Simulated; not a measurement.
# LuBi2O4Br, r2SCAN: a self-consistent calculation at fixed positions

Program: an electronic-structure code (development build), plane waves with its own PAW datasets. The cell is disordered. It was generated, and needn't be a real material.

## Input

Lengths are in Å, energies in eV and positions fractional. Keys for the starting density, mixing and convergence are left out.

```yaml
crystal:
  lattice:
    - [4.499564, -0.316294, -0.278303]
    - [0.446597, 6.041195, 0.013107]
    - [-0.920735, -0.287198, 5.024274]
  atoms:
    - { symbol: Lu, position: [0.066977, 0.894057, 0.968063] }
    - { symbol: Bi, position: [0.452967, 0.70608, 0.527027] }
    - { symbol: Bi, position: [0.326178, 0.394907, 0.919584] }
    - { symbol: O, position: [0.124315, 0.122282, 0.544927] }
    - { symbol: O, position: [0.5914, 0.120138, 0.688547] }
    - { symbol: O, position: [0.392659, 0.271923, 0.378196] }
    - { symbol: O, position: [0.73867, 0.091264, 0.295902] }
    - { symbol: Br, position: [0.912559, 0.482467, 0.244791] }
kpoints:
  mp_grid: { grid: [4, 3, 4], shift: [0.0, 0.0, 0.0] }
magnetization:
  spin_polarized: false
scf:
  occupations: { method: cold, width: 0.255 }
  lower_state_search: "off"
hamiltonian:
  pseudopotentials: { kind: paw }
  xc: r2scan
basis:
  ecutwfc: 500
```

## Result

- Free energy: -44619.2758 eV per cell, -5577.4095 eV per atom (its zero depends on the PAW datasets)
- Energy extrapolated to zero smearing: -44619.2707 eV per cell
- Valence electrons: 86
- k-points at the start of the run: 26
- Spin: not polarised

Electrons near each atom are the smooth valence density's integral over a sphere (radii in Å: Lu 1.40, Bi 1.40, O 0.95, Br 1.40). The spheres may overlap, only waves up to 11 Å⁻¹ are summed, and the values aren't ionic charges.

| Atom | Electrons |
|---|---|
| Lu 1 | 22.61 |
| Bi 2 | 12.82 |
| Bi 3 | 12.77 |
| O 4 | 5.37 |
| O 5 | 5.43 |
| O 6 | 5.41 |
| O 7 | 5.36 |
| Br 8 | 6.24 |

Long-wave Fourier components of the smooth valence density, as its integral over the cell times exp(-iG·r), in electrons:

| h k l | d, Å | Re | Im |
|---|---|---|---|
| 0 1 0 | 6.043 | 10.7 | 1.20 |
| 0 0 1 | 4.960 | 6.90 | 4.26 |
| 1 0 0 | 4.391 | 2.11 | -17.2 |
| 0 1 -1 | 3.969 | 8.49 | 2.13 |
| 1 0 -1 | 3.758 | 14.2 | -5.69 |
| 0 1 1 | 3.712 | 1.71 | 9.63 |
| 1 -1 0 | 3.574 | 14.1 | -5.25 |
| 1 1 0 | 3.531 | 17.3 | 11.8 |
| 1 1 -1 | 3.251 | 14.3 | 12.7 |
| 1 -1 -1 | 3.134 | 9.55 | -24.2 |
| 0 2 0 | 3.022 | 0.00 | 9.04 |
| 1 0 1 | 2.960 | 27.8 | -9.90 |
| 1 -1 1 | 2.711 | 10.2 | -12.5 |
| 0 2 -1 | 2.663 | 16.0 | 30.1 |

This state isn't known to be the ground state.
